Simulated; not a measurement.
# OK2, HSE06: a self-consistent calculation at fixed positions

Program: an electronic-structure code (development build), plane waves with its own PAW datasets. The cell matches entry 1010878 of the Crystallography Open Database, at 1.007 times its volume per atom.

## Input

Lengths are in Å, energies in eV and positions fractional. Keys for the starting density, mixing and convergence are left out.

```yaml
crystal:
  lattice:
    - [0.0, 3.22515771, 3.22515771]
    - [3.22515771, 0.0, 3.22515771]
    - [3.22515771, 3.22515771, 0.0]
  atoms:
    - { symbol: O, position: [0.0, 0.0, 0.0] }
    - { symbol: K, position: [0.25, 0.25, 0.25] }
    - { symbol: K, position: [0.75, 0.75, 0.75] }
kpoints:
  mp_grid: { grid: [2, 2, 2], shift: [0, 0, 0] }
magnetization:
  spin_polarized: false
scf:
  occupations: { method: fermi_dirac, width: 0.0215 }
hamiltonian:
  pseudopotentials: { kind: paw }
  xc: hse06
basis:
  ecutwfc: 420
```

## Result

The hybrid ran on the mesh above. Its free energy and density were then corrected to a 5×5×5 mesh, by adding the change that a PBE run showed between the two meshes.

- Free energy: -3644.9235 eV per cell, -1214.9745 eV per atom (its zero depends on the PAW datasets)
- Valence electrons: 24
- k-points at the start of the run: 3
- Spin: not polarised

Electrons near each atom are the smooth valence density's integral over a sphere (radii in Å: O 0.95, K 1.40). The spheres may overlap, only waves up to 11 Å⁻¹ are summed, and the values aren't ionic charges.

| Atom | Electrons |
|---|---|
| O 1 | 5.55 |
| K 2 | 7.89 |
| K 3 | 7.89 |

Long-wave Fourier components of the smooth valence density, as its integral over the cell times exp(-iG·r), in electrons:

| h k l | d, Å | Re | Im |
|---|---|---|---|
| 0 0 1 | 3.724 | 5.41 | 0.00 |
| 0 1 0 | 3.724 | 5.41 | 0.00 |
| 1 0 0 | 3.724 | 5.41 | 0.00 |
| 1 1 1 | 3.724 | 5.41 | 0.00 |
| 0 1 1 | 3.225 | -5.92 | 0.00 |
| 1 0 1 | 3.225 | -5.92 | 0.00 |
| 1 1 0 | 3.225 | -5.92 | 0.00 |
| 1 2 1 | 2.280 | 10.8 | 0.00 |
| 2 1 1 | 2.280 | 10.8 | 0.00 |
| 0 1 -1 | 2.280 | 10.8 | 0.00 |
| 1 0 -1 | 2.280 | 10.8 | 0.00 |
| 1 1 2 | 2.280 | 10.8 | 0.00 |
| 1 -1 0 | 2.280 | 10.8 | 0.00 |
| 1 1 -1 | 1.945 | 2.78 | 0.00 |

This state isn't known to be the ground state.
